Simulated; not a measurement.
# Sb2Rb6, r2SCAN: a self-consistent calculation at fixed positions

Program: an electronic-structure code (development build), plane waves with its own PAW datasets. The cell is a known structure type with other elements put in, at an estimated volume. It was generated, and needn't be a real material.

## Input

Lengths are in Å, energies in eV and positions fractional. Keys for the starting density, mixing and convergence are left out.

```yaml
crystal:
  lattice:
    - [6.101715, 0.0, 0.0]
    - [-3.050857, 5.284244, 0.0]
    - [0.0, 0.0, 10.818143]
  atoms:
    - { symbol: Sb, position: [0.3333, 0.6667, 0.25], spin: 0.125 }
    - { symbol: Sb, position: [0.6666, 0.3333, 0.75], spin: 0.125 }
    - { symbol: Rb, position: [0.0, 0.0, 0.25], spin: 0.125 }
    - { symbol: Rb, position: [0.0, 0.0, 0.75], spin: 0.125 }
    - { symbol: Rb, position: [0.3333, 0.6667, 0.5833], spin: 0.125 }
    - { symbol: Rb, position: [0.6666, 0.3333, 0.0833], spin: 0.125 }
    - { symbol: Rb, position: [0.3333, 0.6667, 0.9167], spin: 0.125 }
    - { symbol: Rb, position: [0.6667, 0.3334, 0.4167], spin: 0.125 }
kpoints:
  mp_grid: { grid: [4, 4, 2], shift: [0.0, 0.0, 0.0] }
magnetization:
  spin_polarized: true
scf:
  occupations: { method: fermi_dirac, width: 0.0275 }
hamiltonian:
  pseudopotentials: { kind: paw }
  xc: r2scan
basis:
  ecutwfc: 500
total_charge: 1.0
```

## Result

- Free energy: -32675.0465 eV per cell, -4084.3808 eV per atom (its zero depends on the PAW datasets)
- Energy extrapolated to zero smearing: -32675.0377 eV per cell
- Valence electrons: 83
- k-points at the start of the run: 20
- Spin: collinear
- Total spin moment of the cell: about 1.0 μB

Electrons near each atom are the smooth valence density's integral over a sphere (radii in Å: Sb 1.40, Rb 1.40). The spheres may overlap, only waves up to 11 Å⁻¹ are summed, and the values aren't ionic charges. The spin moments are the program's own, from other spheres that don't overlap.

| Atom | Electrons | Spin moment, μB |
|---|---|---|
| Sb 1 | 13.08 | 0.29 |
| Sb 2 | 13.08 | 0.29 |
| Rb 3 | 7.47 | 0.02 |
| Rb 4 | 7.47 | 0.02 |
| Rb 5 | 7.46 | 0.01 |
| Rb 6 | 7.46 | 0.01 |
| Rb 7 | 7.46 | 0.01 |
| Rb 8 | 7.46 | 0.01 |

Long-wave Fourier components of the smooth valence density, as its integral over the cell times exp(-iG·r), in electrons:

| h k l | d, Å | Re | Im |
|---|---|---|---|
| 0 0 2 | 5.409 | -25.7 | 0.00 |
| 0 1 0 | 5.284 | -12.8 | 0.00 |
| 1 0 0 | 5.284 | -12.8 | -0.01 |
| 1 -1 0 | 5.284 | -12.8 | -0.01 |
| 0 1 1 | 4.748 | 10.1 | 0.00 |
| 0 1 -1 | 4.748 | -10.1 | 0.00 |
| 1 0 1 | 4.748 | -10.1 | -0.01 |
| 1 0 -1 | 4.748 | 10.1 | 0.00 |
| 1 -1 1 | 4.748 | 10.1 | 0.00 |
| 1 -1 -1 | 4.748 | -10.1 | 0.00 |
| 0 1 2 | 3.780 | -5.49 | 0.00 |
| 0 1 -2 | 3.780 | -5.49 | 0.00 |
| 1 0 2 | 3.780 | -5.49 | 0.00 |
| 1 0 -2 | 3.780 | -5.49 | 0.00 |

This state isn't known to be the ground state.
